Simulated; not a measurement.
# Cu2Si2Sr, r2SCAN: a self-consistent calculation at fixed positions

Program: an electronic-structure code (development build), plane waves with its own PAW datasets. The cell is strained, with displaced atoms. It was generated, and needn't be a real material.

## Input

Lengths are in Å, energies in eV and positions fractional. Keys for the starting density, mixing and convergence are left out.

```yaml
crystal:
  lattice:
    - [0.013456, 4.304148, -0.014639]
    - [4.332194, 0.013456, 0.075033]
    - [2.083501, 2.176229, -4.974152]
  atoms:
    - { symbol: Cu, position: [0.757235, 0.143982, 0.559364] }
    - { symbol: Cu, position: [0.232447, 0.825112, 0.491596] }
    - { symbol: Si, position: [0.42681, 0.348079, 0.249635] }
    - { symbol: Si, position: [0.594573, 0.601848, 0.782098] }
    - { symbol: Sr, position: [0.005645, 0.024503, 0.960443] }
kpoints:
  mp_grid: { grid: [5, 5, 4], shift: [0.0, 0.0, 0.0] }
magnetization:
  spin_polarized: false
scf:
  occupations: { method: fermi_dirac }
  lower_state_search: "off"
hamiltonian:
  pseudopotentials: { kind: paw }
  xc: r2scan
basis:
  ecutwfc: 500
```

## Result

- Free energy: -18096.4871 eV per cell, -3619.2974 eV per atom (its zero depends on the PAW datasets)
- Energy extrapolated to zero smearing: -18096.4593 eV per cell
- Valence electrons: 56
- k-points at the start of the run: 51
- Spin: not polarised

Electrons near each atom are the smooth valence density's integral over a sphere (radii in Å: Cu 1.40, Si 1.40, Sr 1.40). The spheres may overlap, only waves up to 11 Å⁻¹ are summed, and the values aren't ionic charges.

| Atom | Electrons |
|---|---|
| Cu 1 | 18.70 |
| Cu 2 | 18.68 |
| Si 3 | 3.43 |
| Si 4 | 3.51 |
| Sr 5 | 8.09 |

Long-wave Fourier components of the smooth valence density, as the integral over the cell of the density times exp(-iG·r), in electrons:

| h k l | d, Å | Re | Im |
|---|---|---|---|
| 0 0 1 | 5.002 | -25.5 | 7.08 |
| 0 1 0 | 4.026 | 20.8 | 0.30 |
| 1 0 1 | 3.964 | -5.53 | 2.87 |
| 1 0 0 | 3.943 | 5.21 | 0.10 |
| 0 1 1 | 3.924 | -8.22 | 1.11 |
| 1 1 1 | 3.062 | -21.3 | 1.14 |
| 1 -1 0 | 3.043 | -16.6 | 1.56 |
| 0 1 -1 | 2.688 | -14.3 | -6.30 |
| 1 0 2 | 2.645 | 17.2 | -2.31 |
| 1 1 0 | 2.635 | 28.0 | 2.39 |
| 1 -1 1 | 2.635 | 20.7 | -2.48 |
| 1 0 -1 | 2.627 | 7.86 | -0.36 |
| 0 1 2 | 2.598 | 7.99 | 0.38 |
| 1 1 2 | 2.589 | 30.1 | -3.99 |

This state isn't known to be the ground state.
